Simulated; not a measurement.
# SeC5H15, r2SCAN: a self-consistent calculation at fixed positions

Program: an electronic-structure code (development build), plane waves with its own PAW datasets. The system is an isolated atom, molecule or cluster in a periodic box.

## Input

Lengths are in Å, energies in eV and positions fractional. Keys for the starting density, mixing and convergence are left out.

```yaml
crystal:
  lattice:
    - [14.809344, 0.0, 0.0]
    - [0.0, 14.809344, 0.0]
    - [0.0, 0.0, 14.809344]
  atoms:
    - { symbol: Se, position: [0.5, 0.5, 0.5] }
    - { symbol: C, position: [0.631881071, 0.5, 0.5] }
    - { symbol: H, position: [0.65616979, 0.5, 0.569479055] }
    - { symbol: H, position: [0.65616979, 0.439829374, 0.465260473] }
    - { symbol: H, position: [0.65616979, 0.560170626, 0.465260473] }
    - { symbol: C, position: [0.434059465, 0.614212357, 0.5] }
    - { symbol: H, position: [0.421915105, 0.635247005, 0.569479055] }
    - { symbol: H, position: [0.474024396, 0.665332319, 0.465260473] }
    - { symbol: H, position: [0.369805814, 0.605161692, 0.465260473] }
    - { symbol: C, position: [0.434059465, 0.385787643, 0.5] }
    - { symbol: H, position: [0.421915105, 0.364752995, 0.569479055] }
    - { symbol: H, position: [0.369805814, 0.394838308, 0.465260473] }
    - { symbol: H, position: [0.474024396, 0.334667681, 0.465260473] }
    - { symbol: C, position: [0.5, 0.5, 0.631881071] }
    - { symbol: H, position: [0.5, 0.569479055, 0.65616979] }
    - { symbol: H, position: [0.439829374, 0.465260473, 0.65616979] }
    - { symbol: H, position: [0.560170626, 0.465260473, 0.65616979] }
    - { symbol: C, position: [0.5, 0.5, 0.368118929] }
    - { symbol: H, position: [0.5, 0.569479055, 0.34383021] }
    - { symbol: H, position: [0.560170626, 0.465260473, 0.34383021] }
    - { symbol: H, position: [0.439829374, 0.465260473, 0.34383021] }
kpoints:
  mp_grid: { grid: [1, 1, 1], shift: [0.0, 0.0, 0.0] }
magnetization:
  spin_polarized: true
scf:
  occupations: { method: cold, width: 0.0454 }
hamiltonian:
  pseudopotentials: { kind: paw }
  xc: r2scan
basis:
  ecutwfc: 500
```

## Result

- Free energy: -6972.0122 eV per cell, -332.0006 eV per atom (its zero depends on the PAW datasets)
- Energy extrapolated to zero smearing: -6972.0122 eV per cell
- Valence electrons: 51
- k-points at the start of the run: 1
- Spin: collinear
- Total spin moment of the cell: about -1.0 μB

Electrons near each atom are the smooth valence density's integral over a sphere (radii in Å: Se 1.40, C 1.06, H 0.66). The spheres may overlap, only waves up to 11 Å⁻¹ are summed, and the values aren't ionic charges. The spin moments are the program's own, from other spheres that don't overlap.

| Atom | Electrons | Spin moment, μB |
|---|---|---|
| Se 1 | 16.07 | -0.11 |
| C 2 | 4.49 | -0.03 |
| H 3 | 0.88 | 0.00 |
| H 4 | 0.87 | 0.00 |
| H 5 | 0.87 | 0.00 |
| C 6 | 4.49 | -0.03 |
| H 7 | 0.88 | 0.00 |
| H 8 | 0.87 | 0.00 |
| H 9 | 0.87 | 0.00 |
| C 10 | 4.49 | -0.03 |
| H 11 | 0.88 | 0.00 |
| H 12 | 0.87 | 0.00 |
| H 13 | 0.87 | 0.00 |
| C 14 | 4.54 | -0.02 |
| H 15 | 0.88 | 0.00 |
| H 16 | 0.88 | 0.00 |
| H 17 | 0.88 | 0.00 |
| C 18 | 4.53 | -0.02 |
| H 19 | 0.88 | 0.00 |
| H 20 | 0.88 | 0.00 |
| H 21 | 0.88 | 0.00 |

Long-wave Fourier components of the smooth valence density, as its integral over the cell times exp(-iG·r), in electrons:

| h k l | d, Å | Re | Im |
|---|---|---|---|
| 0 0 1 | 14.809 | -44.2 | -0.01 |
| 0 1 0 | 14.809 | -45.5 | -0.02 |
| 1 0 0 | 14.809 | -45.5 | -0.52 |
| 0 1 1 | 10.472 | 39.3 | -0.01 |
| 0 1 -1 | 10.472 | 39.3 | 0.03 |
| 1 0 1 | 10.472 | 39.3 | 0.47 |
| 1 0 -1 | 10.472 | 39.2 | 0.52 |
| 1 1 0 | 10.472 | 40.7 | -0.99 |
| 1 -1 0 | 10.472 | 40.7 | -0.93 |
| 1 1 1 | 8.550 | -34.9 | 0.98 |
| 1 1 -1 | 8.550 | -34.9 | 0.88 |
| 1 -1 1 | 8.550 | -34.9 | 0.94 |
| 1 -1 -1 | 8.550 | -34.9 | 0.84 |
| 0 0 2 | 7.405 | 29.7 | 0.17 |

This state isn't known to be the ground state.
